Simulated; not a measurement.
# Si2Cu2Ho2, PBE: a self-consistent calculation at fixed positions

Program: an electronic-structure code (development build), plane waves with its own PAW datasets. The cell is a known structure type with other elements put in, then strained and with its atoms displaced. It was generated, and needn't be a real material.

## Input

Lengths are in Å, energies in eV and positions fractional. Keys for the starting density, mixing and convergence are left out.

```yaml
crystal:
  lattice:
    - [4.175913, -0.011987, 0.005445]
    - [-2.098338, 3.602786, -0.018572]
    - [0.010198, -0.034279, 7.789135]
  atoms:
    - { symbol: Si, position: [0.299092, 0.586738, 0.752666] }
    - { symbol: Si, position: [0.662203, 0.284303, 0.2553] }
    - { symbol: Cu, position: [0.286503, 0.625676, 0.247096] }
    - { symbol: Cu, position: [0.657978, 0.334387, 0.769802] }
    - { symbol: Ho, position: [0.996037, 0.005042, 0.004065] }
    - { symbol: Ho, position: [0.987962, 0.008579, 0.499502] }
kpoints:
  mp_grid: { grid: [5, 5, 3], shift: [0.0, 0.5, 0.0] }
magnetization:
  spin_polarized: false
scf:
  occupations: { method: fermi_dirac }
  lower_state_search: "off"
hamiltonian:
  pseudopotentials: { kind: paw }
  xc: pbe
basis:
  ecutwfc: 420
```

## Result

- Free energy: -37158.8587 eV per cell, -6193.1431 eV per atom (its zero depends on the PAW datasets)
- Energy extrapolated to zero smearing: -37158.1550 eV per cell
- Valence electrons: 88
- k-points at the start of the run: 38
- Spin: not polarised

Electrons near each atom are the smooth valence density's integral over a sphere (radii in Å: Si 1.40, Cu 1.40, Ho 1.40). The spheres may overlap, only waves up to 11 Å⁻¹ are summed, and the values aren't ionic charges.

| Atom | Electrons |
|---|---|
| Si 1 | 3.46 |
| Si 2 | 3.47 |
| Cu 3 | 18.78 |
| Cu 4 | 18.78 |
| Ho 5 | 18.96 |
| Ho 6 | 18.92 |

Long-wave Fourier components of the smooth valence density, as its integral over the cell times exp(-iG·r), in electrons:

| h k l | d, Å | Re | Im |
|---|---|---|---|
| 0 0 1 | 7.789 | 2.53 | -0.69 |
| 0 0 2 | 3.894 | -3.98 | 2.87 |
| 1 -1 0 | 3.620 | 13.3 | 2.59 |
| 1 0 0 | 3.603 | 16.8 | -0.80 |
| 0 1 0 | 3.597 | 9.46 | -4.54 |
| 1 -1 1 | 3.292 | 23.1 | -0.78 |
| 0 1 -1 | 3.276 | -22.7 | -2.76 |
| 1 -1 -1 | 3.275 | -24.8 | -4.10 |
| 1 0 -1 | 3.272 | 23.7 | 5.39 |
| 1 0 1 | 3.267 | -25.8 | -4.36 |
| 0 1 1 | 3.254 | 20.4 | 0.68 |
| 1 -1 2 | 2.660 | 42.0 | 0.55 |
| 0 1 -2 | 2.654 | 38.5 | 2.96 |
| 1 0 -2 | 2.647 | 38.9 | 5.83 |

This state isn't known to be the ground state.
